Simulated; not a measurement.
# ONi3B2, PBE: a self-consistent calculation at fixed positions

Program: an electronic-structure code (development build), plane waves with its own PAW datasets. The cell is a known structure type with other elements put in, then strained and with its atoms displaced. It was generated, and needn't be a real material.

## Input

Lengths are in Å, energies in eV and positions fractional. Keys for the starting density, mixing and convergence are left out.

```yaml
crystal:
  lattice:
    - [4.827055, -0.006775, -0.010645]
    - [-2.419395, 4.186369, -0.014068]
    - [-0.005831, -0.012265, 2.640306]
  atoms:
    - { symbol: O, position: [0.004245, 0.001137, 0.002443] }
    - { symbol: Ni, position: [0.504188, 0.00527, 0.504073] }
    - { symbol: Ni, position: [0.495414, 0.494713, 0.500409] }
    - { symbol: Ni, position: [0.996133, 0.493877, 0.494868] }
    - { symbol: B, position: [0.328001, 0.659878, 0.997611] }
    - { symbol: B, position: [0.668866, 0.334393, 0.991259] }
kpoints:
  mp_grid: { grid: [4, 4, 7], shift: [0.5, 0.0, 0.0] }
magnetization:
  spin_polarized: false
scf:
  occupations: { method: fermi_dirac }
  lower_state_search: "off"
hamiltonian:
  pseudopotentials: { kind: paw }
  xc: pbe
basis:
  ecutwfc: 420
```

## Result

- Free energy: -18392.7274 eV per cell, -3065.4546 eV per atom (its zero depends on the PAW datasets)
- Energy extrapolated to zero smearing: -18392.6424 eV per cell
- Valence electrons: 66
- k-points at the start of the run: 56
- Spin: not polarised

Electrons near each atom are the smooth valence density's integral over a sphere (radii in Å: O 0.95, Ni 1.38, B 1.15). The spheres may overlap, only waves up to 11 Å⁻¹ are summed, and the values aren't ionic charges.

| Atom | Electrons |
|---|---|
| O 1 | 5.29 |
| Ni 2 | 18.62 |
| Ni 3 | 18.67 |
| Ni 4 | 18.72 |
| B 5 | 3.53 |
| B 6 | 3.65 |

Long-wave Fourier components of the smooth valence density, as its integral over the cell times exp(-iG·r), in electrons:

| h k l | d, Å | Re | Im |
|---|---|---|---|
| 1 -1 0 | 4.186 | -12.2 | -0.05 |
| 0 1 0 | 4.183 | -12.3 | -1.69 |
| 1 0 0 | 4.176 | -12.1 | 0.19 |
| 0 0 1 | 2.640 | -31.9 | -0.02 |
| 1 -2 0 | 2.418 | -6.49 | -0.78 |
| 2 -1 0 | 2.413 | -6.50 | -0.82 |
| 1 1 0 | 2.412 | -6.48 | 0.65 |
| 0 1 -1 | 2.242 | 14.0 | 0.61 |
| 1 0 -1 | 2.240 | 14.1 | 0.43 |
| 1 -1 1 | 2.234 | 14.1 | -0.07 |
| 1 -1 -1 | 2.232 | 14.0 | -0.12 |
| 0 1 1 | 2.223 | 14.0 | 1.70 |
| 1 0 1 | 2.223 | 14.0 | -1.11 |
| 2 -2 0 | 2.093 | 35.0 | -0.35 |

This state isn't known to be the ground state.
